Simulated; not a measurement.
# O4Cl2Cd2Bi2, a composed functional: a self-consistent calculation at fixed positions

Program: an electronic-structure code (development build), plane waves with its own PAW datasets. The cell matches entry 2012362 of the Crystallography Open Database, at 1.003 times its volume per atom.

## Input

Lengths are in Å, energies in eV and positions fractional. Keys for the starting density, mixing and convergence are left out.

```yaml
crystal:
  lattice:
    - [7.596194, 0.0, 0.0]
    - [0.0, 4.14428, 0.0]
    - [-1.2124, 0.0, 5.943708]
  atoms:
    - { symbol: O, position: [0.864, 0.25, 0.513] }
    - { symbol: O, position: [0.136, 0.75, 0.487] }
    - { symbol: O, position: [0.4, 0.25, 0.555] }
    - { symbol: O, position: [0.6, 0.75, 0.445] }
    - { symbol: Cl, position: [0.8182, 0.75, 0.036] }
    - { symbol: Cl, position: [0.1818, 0.25, 0.964] }
    - { symbol: Cd, position: [0.9092, 0.75, 0.6637] }
    - { symbol: Cd, position: [0.0908, 0.25, 0.3363] }
    - { symbol: Bi, position: [0.5954, 0.25, 0.3101] }
    - { symbol: Bi, position: [0.4046, 0.75, 0.6899] }
kpoints:
  mp_grid: { grid: [3, 4, 3], shift: [0.5, 0.0, 0.5] }
magnetization:
  spin_polarized: false
scf:
  occupations: { method: methfessel_paxton, width: 0.0274 }
  lower_state_search: "off"
hamiltonian:
  pseudopotentials: { kind: paw }
  xc:
    exchange: { pbe: { weight: 1.0, kappa: 0.584, mu: 0.1209 } }
    correlation: lda
basis:
  ecutwfc: 420
```

## Result

- Free energy: -45498.9328 eV per cell, -4549.8933 eV per atom (its zero depends on the PAW datasets)
- Energy extrapolated to zero smearing: -45498.9328 eV per cell
- Valence electrons: 108
- k-points at the start of the run: 15
- Spin: not polarised

Electrons near each atom are the smooth valence density's integral over a sphere (radii in Å: O 0.95, Cl 1.28, Cd 1.40, Bi 1.40). The spheres may overlap, only waves up to 11 Å⁻¹ are summed, and the values aren't ionic charges.

| Atom | Electrons |
|---|---|
| O 1 | 5.65 |
| O 2 | 5.65 |
| O 3 | 5.68 |
| O 4 | 5.68 |
| Cl 5 | 6.23 |
| Cl 6 | 6.23 |
| Cd 7 | 18.72 |
| Cd 8 | 18.72 |
| Bi 9 | 12.77 |
| Bi 10 | 12.77 |

Long-wave Fourier components of the smooth valence density, as the integral over the cell of the density times exp(-iG·r), in electrons:

| h k l | d, Å | Re | Im |
|---|---|---|---|
| 1 0 0 | 7.443 | 13.0 | 0.00 |
| 0 0 1 | 5.944 | -37.6 | 0.00 |
| 1 0 -1 | 5.176 | -2.21 | 0.00 |
| 1 0 1 | 4.249 | -2.97 | 0.00 |
| 2 0 0 | 3.721 | 15.3 | 0.00 |
| 1 1 0 | 3.621 | -12.1 | 0.00 |
| 1 -1 0 | 3.621 | 12.1 | 0.00 |
| 2 0 -1 | 3.483 | 25.4 | 0.00 |
| 0 1 1 | 3.400 | -35.3 | 0.00 |
| 0 1 -1 | 3.400 | 35.3 | 0.00 |
| 1 1 -1 | 3.235 | 4.23 | 0.00 |
| 1 -1 -1 | 3.235 | -4.23 | 0.00 |
| 1 0 -2 | 2.972 | -5.58 | 0.00 |
| 0 0 2 | 2.972 | -1.84 | 0.00 |

This state isn't known to be the ground state.
